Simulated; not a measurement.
# NaCd4As3, PBE: a self-consistent calculation at fixed positions

Program: an electronic-structure code (development build), plane waves with its own PAW datasets. The cell matches entry 4326071 of the Crystallography Open Database, at 0.995 times its volume per atom.

## Input

Lengths are in Å, energies in eV and positions fractional. Keys for the starting density, mixing and convergence are left out.

```yaml
crystal:
  lattice:
    - [2.223588, 3.851361, 0.0]
    - [-2.223588, 3.851361, 0.0]
    - [0.0, -2.567574, 11.208289]
  atoms:
    - { symbol: Na, position: [0.5, 0.5, 0.5] }
    - { symbol: Cd, position: [0.09568, 0.09568, 0.28704] }
    - { symbol: Cd, position: [0.90432, 0.90432, 0.71296] }
    - { symbol: Cd, position: [0.29908, 0.29908, 0.89724] }
    - { symbol: Cd, position: [0.70092, 0.70092, 0.10276] }
    - { symbol: As, position: [0.22053, 0.22053, 0.66159] }
    - { symbol: As, position: [0.77947, 0.77947, 0.33841] }
    - { symbol: As, position: [0.0, 0.0, 0.0] }
kpoints:
  mp_grid: { grid: [5, 5, 2], shift: [0.0, 0.0, 0.0] }
magnetization:
  spin_polarized: false
scf:
  occupations: { method: fermi_dirac }
  lower_state_search: "off"
hamiltonian:
  pseudopotentials: { kind: paw }
  xc: pbe
basis:
  ecutwfc: 420
```

## Result

- Free energy: -49074.2024 eV per cell, -6134.2753 eV per atom (its zero depends on the PAW datasets)
- Energy extrapolated to zero smearing: -49074.1904 eV per cell
- Valence electrons: 134
- k-points at the start of the run: 18
- Spin: not polarised

Electrons near each atom are the smooth valence density's integral over a sphere (radii in Å: Na 1.40, Cd 1.40, As 1.40). The spheres may overlap, only waves up to 11 Å⁻¹ are summed, and the values aren't ionic charges.

| Atom | Electrons |
|---|---|
| Na 1 | 8.24 |
| Cd 2 | 18.79 |
| Cd 3 | 18.79 |
| Cd 4 | 18.71 |
| Cd 5 | 18.71 |
| As 6 | 14.14 |
| As 7 | 14.14 |
| As 8 | 14.05 |

Long-wave Fourier components of the smooth valence density, as its integral over the cell times exp(-iG·r), in electrons:

| h k l | d, Å | Re | Im |
|---|---|---|---|
| 0 0 1 | 11.208 | 12.4 | 0.00 |
| 0 0 2 | 5.604 | -12.3 | 0.00 |
| 0 1 0 | 3.826 | 24.7 | 0.00 |
| 1 0 0 | 3.826 | 24.7 | 0.00 |
| 1 1 -1 | 3.826 | 24.7 | 0.00 |
| 0 1 -1 | 3.754 | -16.7 | 0.00 |
| 1 0 -1 | 3.754 | -16.7 | 0.00 |
| 1 1 0 | 3.754 | -16.7 | 0.00 |
| 0 0 3 | 3.736 | 35.8 | 0.00 |
| 0 1 1 | 3.501 | 22.4 | 0.00 |
| 1 0 1 | 3.501 | 22.4 | 0.00 |
| 1 1 -2 | 3.501 | 22.4 | 0.00 |
| 0 1 -2 | 3.342 | -36.1 | 0.00 |
| 1 0 -2 | 3.342 | -36.1 | 0.00 |

This state isn't known to be the ground state.
